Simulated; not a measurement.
# Rb2Cu2S8, a composed functional: a self-consistent calculation at fixed positions

Program: an electronic-structure code (development build), plane waves with its own PAW datasets. The cell is a known structure type with other elements put in, then strained and with its atoms displaced. It was generated, and needn't be a real material.

## Input

Lengths are in Å, energies in eV and positions fractional. Keys for the starting density, mixing and convergence are left out.

```yaml
crystal:
  lattice:
    - [5.403755, 0.082791, 0.017309]
    - [-2.400644, 6.922567, -0.027603]
    - [-1.120106, -3.071128, 8.667986]
  atoms:
    - { symbol: Rb, position: [0.35658, 0.6264, 0.262382] }
    - { symbol: Rb, position: [0.623815, 0.353648, 0.737252] }
    - { symbol: Cu, position: [0.229814, 0.993605, 0.007568] }
    - { symbol: Cu, position: [0.770536, 0.007175, 0.994508] }
    - { symbol: S, position: [0.012401, 0.060785, 0.810025] }
    - { symbol: S, position: [0.00429, 0.933009, 0.18325] }
    - { symbol: S, position: [0.666176, 0.270143, 0.1353] }
    - { symbol: S, position: [0.325566, 0.712145, 0.85512] }
    - { symbol: S, position: [0.084544, 0.173579, 0.366651] }
    - { symbol: S, position: [0.938419, 0.812345, 0.63262] }
    - { symbol: S, position: [0.755211, 0.242716, 0.347496] }
    - { symbol: S, position: [0.28196, 0.761805, 0.667689] }
kpoints:
  mp_grid: { grid: [4, 3, 2], shift: [0.5, 0.0, 0.5] }
magnetization:
  spin_polarized: false
scf:
  occupations: { method: gaussian, width: 0.1524 }
  lower_state_search: "off"
hamiltonian:
  pseudopotentials: { kind: paw }
  xc: { exchange: r2scan, correlation: pbesol }
basis:
  ecutwfc: 500
```

## Result

- Free energy: -27114.6398 eV per cell, -2259.5533 eV per atom (its zero depends on the PAW datasets)
- Energy extrapolated to zero smearing: -27114.6398 eV per cell
- Valence electrons: 104
- k-points at the start of the run: 12
- Spin: not polarised

Electrons near each atom are the smooth valence density's integral over a sphere (radii in Å: Rb 1.40, Cu 1.40, S 1.32). The spheres may overlap, only waves up to 11 Å⁻¹ are summed, and the values aren't ionic charges.

| Atom | Electrons |
|---|---|
| Rb 1 | 7.44 |
| Rb 2 | 7.43 |
| Cu 3 | 18.80 |
| Cu 4 | 18.73 |
| S 5 | 5.66 |
| S 6 | 5.70 |
| S 7 | 5.54 |
| S 8 | 5.76 |
| S 9 | 5.76 |
| S 10 | 5.74 |
| S 11 | 5.67 |
| S 12 | 5.91 |

Long-wave Fourier components of the smooth valence density, as its integral over the cell times exp(-iG·r), in electrons:

| h k l | d, Å | Re | Im |
|---|---|---|---|
| 0 0 1 | 8.663 | 33.4 | 0.33 |
| 0 1 0 | 6.557 | 38.4 | -0.43 |
| 0 1 -1 | 6.351 | 43.6 | 0.10 |
| 1 0 0 | 4.995 | 7.63 | -1.60 |
| 1 -1 0 | 4.933 | 0.78 | -0.29 |
| 1 0 -1 | 4.835 | 1.04 | 1.10 |
| 0 1 1 | 4.546 | 27.0 | 0.00 |
| 0 1 -2 | 4.345 | 27.6 | 0.14 |
| 1 -1 1 | 4.333 | 8.86 | -0.57 |
| 0 0 2 | 4.331 | 9.86 | -0.50 |
| 1 -1 -1 | 4.241 | -4.91 | 0.22 |
| 1 0 1 | 3.952 | 0.68 | -1.01 |
| 1 0 -2 | 3.723 | 4.71 | 1.24 |
| 1 1 -1 | 3.616 | 8.87 | 0.22 |

This state isn't known to be the ground state.
